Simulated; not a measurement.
# S3TiLa, a composed functional: a self-consistent calculation at fixed positions

Program: an electronic-structure code (development build), plane waves with its own PAW datasets. The cell is a known structure type with other elements put in, then strained and with its atoms displaced. It was generated, and needn't be a real material.

## Input

Lengths are in Å, energies in eV and positions fractional. Keys for the starting density, mixing and convergence are left out.

```yaml
crystal:
  lattice:
    - [4.584785, 0.204503, -0.073716]
    - [0.204503, 4.547845, -0.082649]
    - [-0.073716, -0.082649, 4.352073]
  atoms:
    - { symbol: S, position: [0.505619, 0.497531, 0.007878] }
    - { symbol: S, position: [0.010118, 0.501776, 0.494991] }
    - { symbol: S, position: [0.513345, 0.006754, 0.486935] }
    - { symbol: Ti, position: [0.500103, 0.49047, 0.495298] }
    - { symbol: La, position: [0.001734, 0.997637, 0.001706] }
kpoints:
  mp_grid: { grid: [4, 4, 4], shift: [0.0, 0.5, 0.0] }
magnetization:
  spin_polarized: false
scf:
  occupations: { method: fermi_dirac }
  lower_state_search: "off"
hamiltonian:
  pseudopotentials: { kind: paw }
  xc:
    exchange: { pbe: { weight: 1.0, kappa: 1.146, mu: 0.1789 } }
    correlation: { pbe: { weight: 1.0, beta: 0.0459 } }
basis:
  ecutwfc: 420
```

## Result

- Free energy: -11418.1931 eV per cell, -2283.6386 eV per atom (its zero depends on the PAW datasets)
- Energy extrapolated to zero smearing: -11418.1603 eV per cell
- Valence electrons: 41
- k-points at the start of the run: 32
- Spin: not polarised

Electrons near each atom are the smooth valence density's integral over a sphere (radii in Å: S 1.32, Ti 1.40, La 1.40). The spheres may overlap, only waves up to 11 Å⁻¹ are summed, and the values aren't ionic charges.

| Atom | Electrons |
|---|---|
| S 1 | 5.72 |
| S 2 | 5.59 |
| S 3 | 5.62 |
| Ti 4 | 11.97 |
| La 5 | 8.13 |

Long-wave Fourier components of the smooth valence density, as its integral over the cell times exp(-iG·r), in electrons:

| h k l | d, Å | Re | Im |
|---|---|---|---|
| 1 0 0 | 4.569 | -6.99 | 0.17 |
| 0 1 0 | 4.532 | -6.97 | -0.67 |
| 0 0 1 | 4.348 | -6.93 | -1.03 |
| 1 1 0 | 3.370 | 9.59 | 1.11 |
| 1 0 -1 | 3.199 | 9.09 | -0.47 |
| 0 1 -1 | 3.194 | 9.13 | 0.41 |
| 1 0 1 | 3.103 | 8.87 | 0.47 |
| 0 1 1 | 3.084 | 8.77 | 0.74 |
| 1 -1 0 | 3.084 | 8.80 | -0.44 |
| 1 1 -1 | 2.729 | 3.31 | -0.80 |
| 1 1 1 | 2.603 | 2.66 | -0.96 |
| 1 -1 1 | 2.519 | 2.15 | -0.07 |
| 1 -1 -1 | 2.512 | 2.12 | 0.15 |
| 2 0 0 | 2.285 | 12.0 | -0.56 |

This state isn't known to be the ground state.
